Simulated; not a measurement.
# Ta2Se4Nb2, r2SCAN: a self-consistent calculation at fixed positions

Program: an electronic-structure code (development build), plane waves with its own PAW datasets. The cell is a known structure type with other elements put in, at an estimated volume. It was generated, and needn't be a real material.

## Input

Lengths are in Å, energies in eV and positions fractional. Keys for the starting density, mixing and convergence are left out.

```yaml
crystal:
  lattice:
    - [1.666957, 2.887252, 0.0]
    - [-1.666957, 2.887252, 0.0]
    - [0.0, 0.0, 17.589477]
  atoms:
    - { symbol: Ta, position: [0.3333, 0.3334, 0.25] }
    - { symbol: Ta, position: [0.6666, 0.6667, 0.75] }
    - { symbol: Se, position: [0.0, 0.0, 0.16] }
    - { symbol: Se, position: [0.0, 0.0, 0.66] }
    - { symbol: Se, position: [0.0, 0.0, 0.34] }
    - { symbol: Se, position: [0.0, 0.0, 0.84] }
    - { symbol: Nb, position: [0.0, 0.0, 0.0] }
    - { symbol: Nb, position: [0.0, 0.0, 0.5] }
kpoints:
  mp_grid: { grid: [6, 6, 1], shift: [0.0, 0.0, 0.0] }
magnetization:
  spin_polarized: false
scf:
  occupations: { method: fermi_dirac }
  lower_state_search: "off"
hamiltonian:
  pseudopotentials: { kind: paw }
  xc: r2scan
basis:
  ecutwfc: 500
```

## Result

- Free energy: -50929.8498 eV per cell, -6366.2312 eV per atom (its zero depends on the PAW datasets)
- Energy extrapolated to zero smearing: -50929.7273 eV per cell
- Valence electrons: 116
- k-points at the start of the run: 13
- Spin: not polarised

Electrons near each atom are the smooth valence density's integral over a sphere (radii in Å: Ta 1.40, Se 1.40, Nb 1.40). The spheres may overlap, only waves up to 11 Å⁻¹ are summed, and the values aren't ionic charges.

| Atom | Electrons |
|---|---|
| Ta 1 | 11.61 |
| Ta 2 | 11.61 |
| Se 3 | 15.44 |
| Se 4 | 15.44 |
| Se 5 | 15.44 |
| Se 6 | 15.44 |
| Nb 7 | 10.93 |
| Nb 8 | 10.93 |

Long-wave Fourier components of the smooth valence density, as its integral over the cell times exp(-iG·r), in electrons:

| h k l | d, Å | Re | Im |
|---|---|---|---|
| 0 0 2 | 8.795 | -25.8 | 0.00 |
| 0 0 4 | 4.397 | 3.43 | 0.00 |
| 0 0 6 | 2.932 | 42.1 | 0.00 |
| 0 1 0 | 2.887 | 48.8 | 0.00 |
| 1 0 0 | 2.887 | 48.8 | 0.00 |
| 1 1 0 | 2.887 | 48.8 | 0.00 |
| 0 1 1 | 2.849 | -10.7 | 0.00 |
| 0 1 -1 | 2.849 | 10.7 | 0.00 |
| 1 0 1 | 2.849 | -10.7 | 0.00 |
| 1 0 -1 | 2.849 | 10.7 | 0.00 |
| 1 1 1 | 2.849 | 10.7 | 0.00 |
| 1 1 -1 | 2.849 | -10.7 | 0.00 |
| 0 1 2 | 2.743 | 0.38 | 0.00 |
| 0 1 -2 | 2.743 | 0.38 | 0.00 |

This state isn't known to be the ground state.
